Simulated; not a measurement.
# O6Ho2Cr2, r2SCAN +U: a self-consistent calculation at fixed positions

Program: an electronic-structure code (development build), plane waves with its own PAW datasets. The cell is a known structure type with other elements put in, at an estimated volume. It was generated, and needn't be a real material.

## Input

Lengths are in Å, energies in eV and positions fractional. Keys for the starting density, mixing and convergence are left out.

```yaml
crystal:
  lattice:
    - [3.7607508, 3.7607508, 0.0]
    - [3.7607508, -3.7607508, 0.0]
    - [0.0, 0.0, 3.7607508]
  atoms:
    - { symbol: O, position: [0.0, 0.5, 0.0] }
    - { symbol: O, position: [0.5, 0.0, 0.0] }
    - { symbol: O, position: [0.25, 0.75, 0.5] }
    - { symbol: O, position: [0.75, 0.25, 0.5] }
    - { symbol: O, position: [0.25, 0.25, 0.5] }
    - { symbol: O, position: [0.75, 0.75, 0.5] }
    - { symbol: Ho, position: [0.0, 0.0, 0.0], spin: 4.0 }
    - { symbol: Ho, position: [0.5, 0.5, 0.0], spin: -4.0 }
    - { symbol: Cr, position: [0.0, 0.5, 0.5], spin: 3.0 }
    - { symbol: Cr, position: [0.5, 0.0, 0.5], spin: -3.0 }
kpoints:
  mp_grid: { grid: [4, 4, 5], shift: [0.5, 0.5, 0.0] }
magnetization:
  spin_polarized: true
scf:
  occupations: { method: gaussian, width: 0.0645 }
hamiltonian:
  pseudopotentials: { kind: paw }
  xc: r2scan
  hubbard:
    projectors: all-electron-ortho-atomic
    sites:
      - { species: Cr, l: d, u_eff: 1.04 }
      - { species: Ho, l: f, u_eff: 2.72 }
basis:
  ecutwfc: 500
```

## Result

- Free energy: -32852.8875 eV per cell, -3285.2887 eV per atom (its zero depends on the PAW datasets)
- Energy extrapolated to zero smearing: -32852.8875 eV per cell
- Valence electrons: 106
- k-points at the start of the run: 40 (the crystal's symmetry wasn't imposed)
- Spin: collinear
- Total spin moment of the cell: about 0.0 μB

Electrons near each atom are the smooth valence density's integral over a sphere (radii in Å: O 0.95, Ho 1.40, Cr 1.40). The spheres may overlap, only waves up to 11 Å⁻¹ are summed, and the values aren't ionic charges. The spin moments are the program's own, from other spheres that don't overlap.

| Atom | Electrons | Spin moment, μB |
|---|---|---|
| O 1 | 5.83 | 0.02 |
| O 2 | 5.83 | -0.02 |
| O 3 | 5.83 | 0.00 |
| O 4 | 5.83 | 0.00 |
| O 5 | 5.83 | 0.00 |
| O 6 | 5.83 | 0.00 |
| Ho 7 | 18.53 | 3.97 |
| Ho 8 | 18.53 | -3.97 |
| Cr 9 | 15.17 | 2.24 |
| Cr 10 | 15.17 | -2.24 |

Long-wave Fourier components of the smooth valence density, as the integral over the cell of the density times exp(-iG·r), in electrons:

| h k l | d, Å | Re | Im |
|---|---|---|---|
| 0 0 1 | 3.761 | -0.78 | 0.00 |
| 1 1 0 | 3.761 | -0.80 | 0.00 |
| 1 -1 0 | 3.761 | -0.80 | 0.00 |
| 0 2 0 | 2.659 | 33.2 | 0.00 |
| 1 1 1 | 2.659 | 33.2 | 0.00 |
| 1 1 -1 | 2.659 | 33.2 | 0.00 |
| 1 -1 1 | 2.659 | 33.2 | 0.00 |
| 1 -1 -1 | 2.659 | 33.2 | 0.00 |
| 2 0 0 | 2.659 | 33.2 | 0.00 |
| 0 2 1 | 2.171 | 26.4 | 0.00 |
| 0 2 -1 | 2.171 | 26.4 | 0.00 |
| 2 0 1 | 2.171 | 26.4 | 0.00 |
| 2 0 -1 | 2.171 | 26.4 | 0.00 |
| 0 0 2 | 1.880 | 46.2 | 0.00 |

This state isn't known to be the ground state. An open f shell has many self-consistent states, and a run often ends in a higher one.
